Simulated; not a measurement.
# Cu2O8P4, LDA: a self-consistent calculation at fixed positions

Program: an electronic-structure code (development build), plane waves with its own PAW datasets. The cell is a known structure type with other elements put in, at an estimated volume. It was generated, and needn't be a real material.

## Input

Lengths are in Å, energies in eV and positions fractional. Keys for the starting density, mixing and convergence are left out.

```yaml
crystal:
  lattice:
    - [6.16665612, 0.0, 0.0]
    - [0.0, 5.55909308, 0.0]
    - [-2.49699825, 0.0, 5.64544383]
  atoms:
    - { symbol: Cu, position: [0.0, 0.0, 0.0] }
    - { symbol: Cu, position: [0.5, 0.5, 0.5] }
    - { symbol: O, position: [0.8893, 0.2305, 0.2625] }
    - { symbol: O, position: [0.6107, 0.7305, 0.2375] }
    - { symbol: O, position: [0.1107, 0.7695, 0.7375] }
    - { symbol: O, position: [0.3893, 0.2695, 0.7625] }
    - { symbol: O, position: [0.8214, 0.1954, 0.6104] }
    - { symbol: O, position: [0.6786, 0.6954, 0.8896] }
    - { symbol: O, position: [0.1786, 0.8046, 0.3896] }
    - { symbol: O, position: [0.3214, 0.3046, 0.1104] }
    - { symbol: P, position: [0.9168, 0.1218, 0.4619] }
    - { symbol: P, position: [0.5832, 0.6218, 0.0381] }
    - { symbol: P, position: [0.0832, 0.8782, 0.5381] }
    - { symbol: P, position: [0.4168, 0.3782, 0.9619] }
kpoints:
  mp_grid: { grid: [3, 3, 3], shift: [0.0, 0.0, 0.0] }
magnetization:
  spin_polarized: false
scf:
  occupations: { method: tetrahedron }
  lower_state_search: "off"
hamiltonian:
  pseudopotentials: { kind: paw }
  xc: lda
basis:
  ecutwfc: 420
```

## Result

- Free energy: -20434.2845 eV per cell, -1459.5917 eV per atom (its zero depends on the PAW datasets)
- Valence electrons: 106
- k-points at the start of the run: 10
- Spin: not polarised

Electrons near each atom are the smooth valence density's integral over a sphere (radii in Å: Cu 1.40, O 0.95, P 1.39). The spheres may overlap, only waves up to 11 Å⁻¹ are summed, and the values aren't ionic charges.

| Atom | Electrons |
|---|---|
| Cu 1 | 17.97 |
| Cu 2 | 17.97 |
| O 3 | 6.06 |
| O 4 | 6.06 |
| O 5 | 6.06 |
| O 6 | 6.06 |
| O 7 | 6.03 |
| O 8 | 6.03 |
| O 9 | 6.03 |
| O 10 | 6.03 |
| P 11 | 10.45 |
| P 12 | 10.45 |
| P 13 | 10.45 |
| P 14 | 10.45 |

Long-wave Fourier components of the smooth valence density, as its integral over the cell times exp(-iG·r), in electrons:

| h k l | d, Å | Re | Im |
|---|---|---|---|
| 1 0 -1 | 5.170 | 11.4 | 0.00 |
| 0 1 1 | 3.961 | 19.0 | 0.00 |
| 0 1 -1 | 3.961 | 19.0 | 0.00 |
| 1 1 0 | 3.959 | 43.8 | 0.00 |
| 1 -1 0 | 3.959 | 43.8 | 0.00 |
| 1 1 -1 | 3.786 | -5.87 | 0.00 |
| 1 -1 -1 | 3.786 | 5.87 | 0.00 |
| 1 0 1 | 3.367 | 17.8 | 0.00 |
| 1 1 1 | 2.880 | -23.9 | 0.00 |
| 1 -1 1 | 2.880 | 23.9 | 0.00 |
| 0 0 2 | 2.823 | 20.0 | 0.00 |
| 2 0 0 | 2.820 | 24.1 | 0.00 |
| 0 2 0 | 2.780 | -0.78 | 0.00 |
| 1 1 -2 | 2.687 | 26.0 | 0.00 |

This state isn't known to be the ground state.
